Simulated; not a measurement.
# Pb2Sr6O2, a composed functional: a self-consistent calculation at fixed positions

Program: an electronic-structure code (development build), plane waves with its own PAW datasets. The cell is strained, with displaced atoms. It was generated, and needn't be a real material.

## Input

Lengths are in Å, energies in eV and positions fractional. Keys for the starting density, mixing and convergence are left out.

```yaml
crystal:
  lattice:
    - [10.605059, 0.154633, 0.415744]
    - [0.077317, 5.103881, 0.022698]
    - [0.207872, 0.022698, 5.240771]
  atoms:
    - { symbol: Pb, position: [0.247549, 0.486664, 0.490176] }
    - { symbol: Pb, position: [0.747262, 0.506908, 0.489341] }
    - { symbol: Sr, position: [0.254641, 0.010297, 0.998403] }
    - { symbol: Sr, position: [0.747046, 0.007066, 0.986234] }
    - { symbol: Sr, position: [0.996074, 0.501832, 0.00534] }
    - { symbol: Sr, position: [0.502851, 0.495016, 0.997698] }
    - { symbol: Sr, position: [0.995549, 0.0147, 0.499791] }
    - { symbol: Sr, position: [0.496191, 0.003329, 0.491224] }
    - { symbol: O, position: [0.994925, 0.002873, 0.007782] }
    - { symbol: O, position: [0.496654, 0.009552, 0.005979] }
kpoints:
  mp_grid: { grid: [2, 4, 4], shift: [0.0, 0.5, 0.0] }
magnetization:
  spin_polarized: false
scf:
  occupations: { method: cold, width: 0.0482 }
  lower_state_search: "off"
hamiltonian:
  pseudopotentials: { kind: paw }
  xc: { exchange: { slater: 0.69, b88: 0.31 }, correlation: lyp }
basis:
  ecutwfc: 420
```

## Result

- Free energy: -45068.6674 eV per cell, -4506.8667 eV per atom (its zero depends on the PAW datasets)
- Energy extrapolated to zero smearing: -45068.6676 eV per cell
- Valence electrons: 100
- k-points at the start of the run: 16
- Spin: not polarised

Electrons near each atom are the smooth valence density's integral over a sphere (radii in Å: Pb 1.40, Sr 1.40, O 0.95). The spheres may overlap, only waves up to 11 Å⁻¹ are summed, and the values aren't ionic charges.

| Atom | Electrons |
|---|---|
| Pb 1 | 12.13 |
| Pb 2 | 12.14 |
| Sr 3 | 8.05 |
| Sr 4 | 8.06 |
| Sr 5 | 8.07 |
| Sr 6 | 8.08 |
| Sr 7 | 8.06 |
| Sr 8 | 8.06 |
| O 9 | 5.56 |
| O 10 | 5.58 |

Long-wave Fourier components of the smooth valence density, as the integral over the cell of the density times exp(-iG·r), in electrons:

| h k l | d, Å | Re | Im |
|---|---|---|---|
| 1 0 0 | 10.577 | -0.46 | 0.49 |
| 2 0 0 | 5.288 | 3.11 | 0.87 |
| 0 0 1 | 5.229 | 3.13 | -1.80 |
| 0 1 0 | 5.102 | 3.16 | -2.64 |
| 1 0 1 | 4.841 | -0.80 | 0.27 |
| 1 1 0 | 4.649 | -1.80 | -0.19 |
| 1 0 -1 | 4.547 | 0.15 | 0.33 |
| 1 -1 0 | 4.544 | 1.15 | -0.26 |
| 2 0 1 | 3.873 | 17.6 | 0.52 |
| 2 1 0 | 3.727 | 17.1 | 1.62 |
| 0 1 1 | 3.664 | 16.8 | 0.93 |
| 0 1 -1 | 3.639 | 16.7 | -1.16 |
| 2 -1 0 | 3.619 | 16.6 | 1.91 |
| 2 0 -1 | 3.580 | 16.6 | 0.98 |

This state isn't known to be the ground state.
